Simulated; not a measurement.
# Cu4BePr, PBE: a self-consistent calculation at fixed positions

Program: an electronic-structure code (development build), plane waves with its own PAW datasets. The cell is a known structure type with other elements put in, at an estimated volume. It was generated, and needn't be a real material.

## Input

Lengths are in Å, energies in eV and positions fractional. Keys for the starting density, mixing and convergence are left out.

```yaml
crystal:
  lattice:
    - [0.0, 3.487105, 3.487105]
    - [3.487105, 0.0, 3.487105]
    - [3.487105, 3.487105, 0.0]
  atoms:
    - { symbol: Cu, position: [0.37423, 0.37423, 0.37423] }
    - { symbol: Cu, position: [0.87731, 0.37423, 0.37423] }
    - { symbol: Cu, position: [0.37423, 0.37423, 0.87731] }
    - { symbol: Cu, position: [0.37423, 0.87731, 0.37423] }
    - { symbol: Be, position: [0.0, 0.0, 0.0] }
    - { symbol: Pr, position: [0.75, 0.75, 0.75] }
kpoints:
  mp_grid: { grid: [5, 5, 5], shift: [0.0, 0.0, 0.0] }
magnetization:
  spin_polarized: false
scf:
  occupations: { method: gaussian, width: 0.023 }
  lower_state_search: "off"
hamiltonian:
  pseudopotentials: { kind: paw }
  xc: pbe
basis:
  ecutwfc: 420
```

## Result

- Free energy: -33527.3697 eV per cell, -5587.8950 eV per atom (its zero depends on the PAW datasets)
- Energy extrapolated to zero smearing: -33527.3654 eV per cell
- Valence electrons: 91
- k-points at the start of the run: 10
- Spin: not polarised

Electrons near each atom are the smooth valence density's integral over a sphere (radii in Å: Cu 1.40, Be 1.31, Pr 1.40). The spheres may overlap, only waves up to 11 Å⁻¹ are summed, and the values aren't ionic charges.

| Atom | Electrons |
|---|---|
| Cu 1 | 18.92 |
| Cu 2 | 18.92 |
| Cu 3 | 18.92 |
| Cu 4 | 18.92 |
| Be 5 | 1.45 |
| Pr 6 | 10.43 |

Long-wave Fourier components of the smooth valence density, as its integral over the cell times exp(-iG·r), in electrons:

| h k l | d, Å | Re | Im |
|---|---|---|---|
| 0 0 1 | 4.027 | -21.6 | -15.4 |
| 0 1 0 | 4.027 | -21.6 | -15.4 |
| 1 0 0 | 4.027 | -21.6 | -15.4 |
| 1 1 1 | 4.027 | -21.6 | 15.4 |
| 0 1 1 | 3.487 | -6.58 | 0.00 |
| 1 0 1 | 3.487 | -6.58 | 0.00 |
| 1 1 0 | 3.487 | -6.58 | 0.00 |
| 0 1 -1 | 2.466 | 4.19 | 0.00 |
| 1 0 -1 | 2.466 | 4.19 | 0.00 |
| 1 1 2 | 2.466 | 4.19 | 0.00 |
| 1 2 1 | 2.466 | 4.19 | 0.00 |
| 1 -1 0 | 2.466 | 4.19 | 0.00 |
| 2 1 1 | 2.466 | 4.19 | 0.00 |
| 0 1 2 | 2.103 | 16.7 | -19.3 |

This state isn't known to be the ground state.
